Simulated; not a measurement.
# Ta2Au2La2, PBE: a self-consistent calculation at fixed positions

Program: an electronic-structure code (development build), plane waves with its own PAW datasets. The cell is a known structure type with other elements put in, at an estimated volume. It was generated, and needn't be a real material.

## Input

Lengths are in Å, energies in eV and positions fractional. Keys for the starting density, mixing and convergence are left out.

```yaml
crystal:
  lattice:
    - [4.396726, 0.0, 0.0]
    - [-2.198363, 3.807679, 0.0]
    - [0.0, 0.0, 8.151292]
  atoms:
    - { symbol: Ta, position: [0.3333, 0.6667, 0.75] }
    - { symbol: Ta, position: [0.6666, 0.3333, 0.25] }
    - { symbol: Au, position: [0.3333, 0.6667, 0.25] }
    - { symbol: Au, position: [0.6666, 0.3333, 0.75] }
    - { symbol: La, position: [0.0, 0.0, 0.0] }
    - { symbol: La, position: [0.0, 0.0, 0.5] }
kpoints:
  mp_grid: { grid: [5, 5, 3], shift: [0.0, 0.0, 0.0] }
magnetization:
  spin_polarized: false
scf:
  occupations: { method: fermi_dirac, width: 0.0236 }
  lower_state_search: "off"
hamiltonian:
  pseudopotentials: { kind: paw }
  xc: pbe
basis:
  ecutwfc: 420
```

## Result

- Free energy: -58661.6662 eV per cell, -9776.9444 eV per atom (its zero depends on the PAW datasets)
- Energy extrapolated to zero smearing: -58661.6616 eV per cell
- Valence electrons: 86
- k-points at the start of the run: 18
- Spin: not polarised

Electrons near each atom are the smooth valence density's integral over a sphere (radii in Å: Ta 1.40, Au 1.40, La 1.40). The spheres may overlap, only waves up to 11 Å⁻¹ are summed, and the values aren't ionic charges.

| Atom | Electrons |
|---|---|
| Ta 1 | 11.39 |
| Ta 2 | 11.39 |
| Au 3 | 18.25 |
| Au 4 | 18.25 |
| La 5 | 8.34 |
| La 6 | 8.34 |

Long-wave Fourier components of the smooth valence density, as its integral over the cell times exp(-iG·r), in electrons:

| h k l | d, Å | Re | Im |
|---|---|---|---|
| 0 0 2 | 4.076 | -34.1 | 0.00 |
| 0 1 0 | 3.808 | -10.8 | 0.00 |
| 1 0 0 | 3.808 | -10.8 | -0.01 |
| 1 -1 0 | 3.808 | -10.8 | -0.01 |
| 0 1 1 | 3.450 | 9.45 | 0.00 |
| 0 1 -1 | 3.450 | -9.45 | 0.00 |
| 1 0 1 | 3.450 | -9.45 | 0.00 |
| 1 0 -1 | 3.450 | 9.45 | 0.00 |
| 1 -1 1 | 3.450 | 9.45 | 0.00 |
| 1 -1 -1 | 3.450 | -9.45 | 0.00 |
| 0 1 2 | 2.782 | 23.6 | 0.00 |
| 0 1 -2 | 2.782 | 23.6 | 0.00 |
| 1 0 2 | 2.782 | 23.6 | 0.01 |
| 1 0 -2 | 2.782 | 23.6 | 0.01 |

This state isn't known to be the ground state.
